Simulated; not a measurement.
# Li4P2Cu2, PBE: a self-consistent calculation at fixed positions

Program: an electronic-structure code (development build), plane waves with its own PAW datasets. The cell matches entry 1528022 of the Crystallography Open Database, at 1.017 times its volume per atom.

## Input

Lengths are in Å, energies in eV and positions fractional. Keys for the starting density, mixing and convergence are left out.

```yaml
crystal:
  lattice:
    - [2.033777, 3.522602, 0.0]
    - [-2.033777, 3.522602, 0.0]
    - [0.0, 0.0, 7.767066]
  atoms:
    - { symbol: Li, position: [0.3333, 0.3334, 0.58] }
    - { symbol: Li, position: [0.6667, 0.6666, 0.42] }
    - { symbol: Li, position: [0.3333, 0.3334, 0.88] }
    - { symbol: Li, position: [0.6667, 0.6666, 0.12] }
    - { symbol: P, position: [0.3333, 0.3334, 0.24] }
    - { symbol: P, position: [0.6667, 0.6666, 0.76] }
    - { symbol: Cu, position: [0.0, 0.0, 0.229] }
    - { symbol: Cu, position: [0.0, 0.0, 0.771] }
kpoints:
  mp_grid: { grid: [5, 5, 3], shift: [0.0, 0.0, 0.5] }
magnetization:
  spin_polarized: false
scf:
  occupations: { method: fermi_dirac }
  lower_state_search: "off"
hamiltonian:
  pseudopotentials: { kind: paw }
  xc: pbe
basis:
  ecutwfc: 420
```

## Result

- Free energy: -15584.6742 eV per cell, -1948.0843 eV per atom (its zero depends on the PAW datasets)
- Energy extrapolated to zero smearing: -15584.6552 eV per cell
- Valence electrons: 60
- k-points at the start of the run: 24
- Spin: not polarised

Electrons near each atom are the smooth valence density's integral over a sphere (radii in Å: Li 1.40, P 1.39, Cu 1.40). The spheres may overlap, only waves up to 11 Å⁻¹ are summed, and the values aren't ionic charges.

| Atom | Electrons |
|---|---|
| Li 1 | 2.77 |
| Li 2 | 2.77 |
| Li 3 | 3.07 |
| Li 4 | 3.07 |
| P 5 | 4.68 |
| P 6 | 4.68 |
| Cu 7 | 18.75 |
| Cu 8 | 18.75 |

Long-wave Fourier components of the smooth valence density, as the integral over the cell of the density times exp(-iG·r), in electrons:

| h k l | d, Å | Re | Im |
|---|---|---|---|
| 0 0 1 | 7.767 | 4.56 | 0.00 |
| 0 0 2 | 3.884 | -34.0 | 0.00 |
| 0 1 0 | 3.523 | 24.6 | 0.00 |
| 1 1 0 | 3.523 | 24.6 | 0.00 |
| 1 0 0 | 3.523 | 24.6 | 0.00 |
| 0 1 1 | 3.208 | 4.38 | 0.00 |
| 0 1 -1 | 3.208 | 3.78 | 0.00 |
| 1 1 1 | 3.208 | 3.78 | 0.00 |
| 1 1 -1 | 3.208 | 4.38 | 0.00 |
| 1 0 1 | 3.208 | 4.38 | 0.00 |
| 1 0 -1 | 3.208 | 3.78 | 0.00 |
| 0 1 2 | 2.609 | -25.8 | 0.00 |
| 0 1 -2 | 2.609 | -26.2 | 0.00 |
| 1 1 2 | 2.609 | -26.2 | 0.00 |

This state isn't known to be the ground state.
